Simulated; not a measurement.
# UB2Os3, PBE: a self-consistent calculation at fixed positions

Program: an electronic-structure code (development build), plane waves with its own PAW datasets. The cell matches entry 1510805 of the Crystallography Open Database, at 1.007 times its volume per atom.

## Input

Lengths are in Å, energies in eV and positions fractional. Keys for the starting density, mixing and convergence are left out.

```yaml
crystal:
  lattice:
    - [5.535131, 0.0, 0.0]
    - [-2.767565, 4.793565, 0.0]
    - [0.0, 0.0, 2.982536]
  atoms:
    - { symbol: U, position: [0.0, 0.0, 0.0] }
    - { symbol: B, position: [0.3333, 0.6667, 0.0] }
    - { symbol: B, position: [0.6666, 0.3333, 0.0] }
    - { symbol: Os, position: [0.5, 0.0, 0.5] }
    - { symbol: Os, position: [0.5, 0.5, 0.5] }
    - { symbol: Os, position: [0.0, 0.5, 0.5] }
kpoints:
  mp_grid: { grid: [4, 4, 6], shift: [0.0, 0.0, 0.0] }
magnetization:
  spin_polarized: false
scf:
  occupations: { method: fermi_dirac }
  lower_state_search: "off"
hamiltonian:
  pseudopotentials: { kind: paw }
  xc: pbe
basis:
  ecutwfc: 420
```

## Result

- Free energy: -48557.9842 eV per cell, -8092.9974 eV per atom (its zero depends on the PAW datasets)
- Energy extrapolated to zero smearing: -48557.9004 eV per cell
- Valence electrons: 68
- k-points at the start of the run: 28
- Spin: not polarised

Electrons near each atom are the smooth valence density's integral over a sphere (radii in Å: U 1.40, B 1.15, Os 1.40). The spheres may overlap, only waves up to 11 Å⁻¹ are summed, and the values aren't ionic charges.

| Atom | Electrons |
|---|---|
| U 1 | 11.01 |
| B 2 | 3.40 |
| B 3 | 3.40 |
| Os 4 | 15.27 |
| Os 5 | 15.27 |
| Os 6 | 15.27 |

Long-wave Fourier components of the smooth valence density, as the integral over the cell of the density times exp(-iG·r), in electrons:

| h k l | d, Å | Re | Im |
|---|---|---|---|
| 0 1 0 | 4.794 | -5.38 | 0.00 |
| 1 0 0 | 4.794 | -5.38 | 0.00 |
| 1 -1 0 | 4.794 | -5.38 | 0.00 |
| 0 0 1 | 2.982 | -19.0 | 0.00 |
| 1 1 0 | 2.768 | -1.35 | 0.00 |
| 1 -2 0 | 2.768 | -1.35 | 0.00 |
| 2 -1 0 | 2.768 | -1.35 | 0.00 |
| 0 1 1 | 2.532 | 10.2 | 0.00 |
| 0 1 -1 | 2.532 | 10.2 | 0.00 |
| 1 0 1 | 2.532 | 10.2 | 0.00 |
| 1 0 -1 | 2.532 | 10.2 | 0.00 |
| 1 -1 1 | 2.532 | 10.2 | 0.00 |
| 1 -1 -1 | 2.532 | 10.2 | 0.00 |
| 0 2 0 | 2.397 | 23.0 | 0.00 |

This state isn't known to be the ground state.
